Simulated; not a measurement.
# Pd2Eu, PBE: a self-consistent calculation at fixed positions

Program: an electronic-structure code (development build), plane waves with its own PAW datasets. The cell is strained, with displaced atoms. It was generated, and needn't be a real material.

## Input

Lengths are in Å, energies in eV and positions fractional. Keys for the starting density, mixing and convergence are left out.

```yaml
crystal:
  lattice:
    - [-0.010022, 4.370431, -0.101246]
    - [4.2051, -0.010022, -0.161289]
    - [2.285446, 2.298159, -4.988891]
  atoms:
    - { symbol: Pd, position: [0.753357, 0.321467, 0.525199] }
    - { symbol: Pd, position: [0.228259, 0.705105, 0.526349] }
    - { symbol: Eu, position: [0.005251, 0.074506, 0.943153] }
kpoints:
  mp_grid: { grid: [5, 5, 4], shift: [0.0, 0.5, 0.5] }
magnetization:
  spin_polarized: true
scf:
  occupations: { method: methfessel_paxton, width: 0.0119 }
hamiltonian:
  pseudopotentials: { kind: paw }
  xc: pbe
basis:
  ecutwfc: 420
```

## Result

- Free energy: -22712.2979 eV per cell, -7570.7660 eV per atom (its zero depends on the PAW datasets)
- Energy extrapolated to zero smearing: -22712.2978 eV per cell
- Valence electrons: 53
- k-points at the start of the run: 50
- Spin: collinear
- Total spin moment of the cell: about 6.9 μB

Electrons near each atom are the smooth valence density's integral over a sphere (radii in Å: Pd 1.40, Eu 1.40). The spheres may overlap, only waves up to 11 Å⁻¹ are summed, and the values aren't ionic charges. The spin moments are the program's own, from other spheres that don't overlap.

| Atom | Electrons | Spin moment, μB |
|---|---|---|
| Pd 1 | 17.15 | -0.04 |
| Pd 2 | 17.20 | -0.04 |
| Eu 3 | 14.82 | 6.58 |

Long-wave Fourier components of the smooth valence density, as its integral over the cell times exp(-iG·r), in electrons:

| h k l | d, Å | Re | Im |
|---|---|---|---|
| 0 0 1 | 4.843 | -17.7 | 9.56 |
| 1 0 1 | 4.054 | 9.27 | 4.04 |
| 0 1 1 | 3.963 | 21.4 | -3.71 |
| 1 0 0 | 3.911 | 13.9 | -0.26 |
| 0 1 0 | 3.746 | 0.51 | -4.37 |
| 1 -1 0 | 3.037 | -13.3 | 1.02 |
| 1 1 1 | 3.014 | -11.0 | 2.52 |
| 1 1 2 | 2.667 | 26.5 | -4.73 |
| 0 1 2 | 2.660 | 1.71 | 5.06 |
| 1 0 2 | 2.657 | 8.16 | 5.04 |
| 1 -1 -1 | 2.599 | 27.3 | 6.62 |
| 1 -1 1 | 2.547 | 25.0 | 5.41 |
| 1 0 -1 | 2.539 | 6.01 | -3.50 |
| 0 1 -1 | 2.468 | 12.4 | -5.24 |

This state isn't known to be the ground state.
